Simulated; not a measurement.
# Nb2O6Li2, r2SCAN: a self-consistent calculation at fixed positions

Program: an electronic-structure code (development build), plane waves with its own PAW datasets. The cell is strained, with displaced atoms. It was generated, and needn't be a real material.

## Input

Lengths are in Å, energies in eV and positions fractional. Keys for the starting density, mixing and convergence are left out.

```yaml
crystal:
  lattice:
    - [2.639753, 4.616969, 0.045537]
    - [-2.526143, 4.551376, -0.110474]
    - [0.101241, -3.089545, 4.637715]
  atoms:
    - { symbol: Nb, position: [0.991431, 0.002527, 0.005312] }
    - { symbol: Nb, position: [0.519147, 0.488548, 0.503004] }
    - { symbol: O, position: [0.110697, 0.349132, 0.200366] }
    - { symbol: O, position: [0.722198, 0.122113, 0.18911] }
    - { symbol: O, position: [0.345092, 0.73321, 0.185531] }
    - { symbol: O, position: [0.235389, 0.841935, 0.685548] }
    - { symbol: O, position: [0.851152, 0.623821, 0.696041] }
    - { symbol: O, position: [0.612281, 0.230386, 0.678756] }
    - { symbol: Li, position: [0.29049, 0.287368, 0.845619] }
    - { symbol: Li, position: [0.764679, 0.784569, 0.333821] }
kpoints:
  mp_grid: { grid: [4, 4, 4], shift: [0.0, 0.5, 0.0] }
magnetization:
  spin_polarized: false
scf:
  occupations: { method: fermi_dirac }
  lower_state_search: "off"
hamiltonian:
  pseudopotentials: { kind: paw }
  xc: r2scan
basis:
  ecutwfc: 500
```

## Result

- Free energy: -12960.8067 eV per cell, -1296.0807 eV per atom (its zero depends on the PAW datasets)
- Energy extrapolated to zero smearing: -12960.8067 eV per cell
- Valence electrons: 68
- k-points at the start of the run: 32
- Spin: not polarised

Electrons near each atom are the smooth valence density's integral over a sphere (radii in Å: Nb 1.40, O 0.95, Li 1.40). The spheres may overlap, only waves up to 11 Å⁻¹ are summed, and the values aren't ionic charges.

| Atom | Electrons |
|---|---|
| Nb 1 | 12.32 |
| Nb 2 | 12.41 |
| O 3 | 5.81 |
| O 4 | 5.90 |
| O 5 | 5.79 |
| O 6 | 5.81 |
| O 7 | 5.83 |
| O 8 | 5.84 |
| Li 9 | 2.98 |
| Li 10 | 3.05 |

Long-wave Fourier components of the smooth valence density, as its integral over the cell times exp(-iG·r), in electrons:

| h k l | d, Å | Re | Im |
|---|---|---|---|
| 0 0 1 | 4.609 | -0.34 | -0.41 |
| 1 0 0 | 4.378 | -0.52 | 1.42 |
| 1 1 -1 | 4.370 | 0.63 | 0.65 |
| 0 1 0 | 4.161 | -0.10 | -0.52 |
| 0 1 -1 | 3.846 | 17.9 | -1.34 |
| 1 1 0 | 3.793 | 17.1 | 3.06 |
| 1 0 -1 | 3.721 | 16.9 | -2.73 |
| 1 0 1 | 2.814 | 11.2 | -5.02 |
| 1 1 -2 | 2.781 | 11.7 | 6.37 |
| 2 1 -1 | 2.659 | 4.23 | -0.13 |
| 0 1 1 | 2.653 | 9.63 | -3.91 |
| 1 2 -1 | 2.599 | 3.07 | 0.93 |
| 1 -1 0 | 2.579 | 2.64 | -0.71 |
| 0 1 -2 | 2.414 | 0.25 | -0.10 |

This state isn't known to be the ground state.
